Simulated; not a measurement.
# ZrCs2Cl6, r2SCAN: a self-consistent calculation at fixed positions

Program: an electronic-structure code (development build), plane waves with its own PAW datasets. The cell matches entry 1010196 of the Crystallography Open Database, at 1.022 times its volume per atom.

## Input

Lengths are in Å, energies in eV and positions fractional. Keys for the starting density, mixing and convergence are left out.

```yaml
crystal:
  lattice:
    - [0.0, 5.241587, 5.241587]
    - [5.241587, 0.0, 5.241587]
    - [5.241587, 5.241587, 0.0]
  atoms:
    - { symbol: Zr, position: [0.0, 0.0, 0.0] }
    - { symbol: Cs, position: [0.25, 0.25, 0.25] }
    - { symbol: Cs, position: [0.75, 0.75, 0.75] }
    - { symbol: Cl, position: [0.765, 0.235, 0.235] }
    - { symbol: Cl, position: [0.235, 0.765, 0.235] }
    - { symbol: Cl, position: [0.235, 0.765, 0.765] }
    - { symbol: Cl, position: [0.765, 0.235, 0.765] }
    - { symbol: Cl, position: [0.235, 0.235, 0.765] }
    - { symbol: Cl, position: [0.765, 0.765, 0.235] }
kpoints:
  mp_grid: { grid: [3, 3, 3], shift: [0.0, 0.0, 0.0] }
magnetization:
  spin_polarized: false
scf:
  occupations: { method: gaussian, width: 0.0114 }
  lower_state_search: "off"
hamiltonian:
  pseudopotentials: { kind: paw }
  xc: r2scan
basis:
  ecutwfc: 500
```

## Result

- Free energy: -22088.9538 eV per cell, -2454.3282 eV per atom (its zero depends on the PAW datasets)
- Energy extrapolated to zero smearing: -22088.9538 eV per cell
- Valence electrons: 72
- k-points at the start of the run: 4
- Spin: not polarised

Electrons near each atom are the smooth valence density's integral over a sphere (radii in Å: Zr 1.40, Cs 1.40, Cl 1.28). The spheres may overlap, only waves up to 11 Å⁻¹ are summed, and the values aren't ionic charges.

| Atom | Electrons |
|---|---|
| Zr 1 | 9.95 |
| Cs 2 | 6.67 |
| Cs 3 | 6.67 |
| Cl 4 | 6.26 |
| Cl 5 | 6.26 |
| Cl 6 | 6.26 |
| Cl 7 | 6.26 |
| Cl 8 | 6.26 |
| Cl 9 | 6.26 |

Long-wave Fourier components of the smooth valence density, as its integral over the cell times exp(-iG·r), in electrons:

| h k l | d, Å | Re | Im |
|---|---|---|---|
| 0 0 1 | 6.053 | 12.9 | 0.00 |
| 0 1 0 | 6.053 | 12.9 | 0.00 |
| 1 0 0 | 6.053 | 12.9 | 0.00 |
| 1 1 1 | 6.053 | 12.9 | 0.00 |
| 0 1 1 | 5.242 | 8.51 | 0.00 |
| 1 0 1 | 5.242 | 8.51 | 0.00 |
| 1 1 0 | 5.242 | 8.51 | 0.00 |
| 0 1 -1 | 3.706 | 6.84 | 0.00 |
| 1 0 -1 | 3.706 | 6.84 | 0.00 |
| 1 1 2 | 3.706 | 6.84 | 0.00 |
| 1 2 1 | 3.706 | 6.84 | 0.00 |
| 1 -1 0 | 3.706 | 6.84 | 0.00 |
| 2 1 1 | 3.706 | 6.84 | 0.00 |
| 0 1 2 | 3.161 | 5.37 | 0.00 |

This state isn't known to be the ground state.
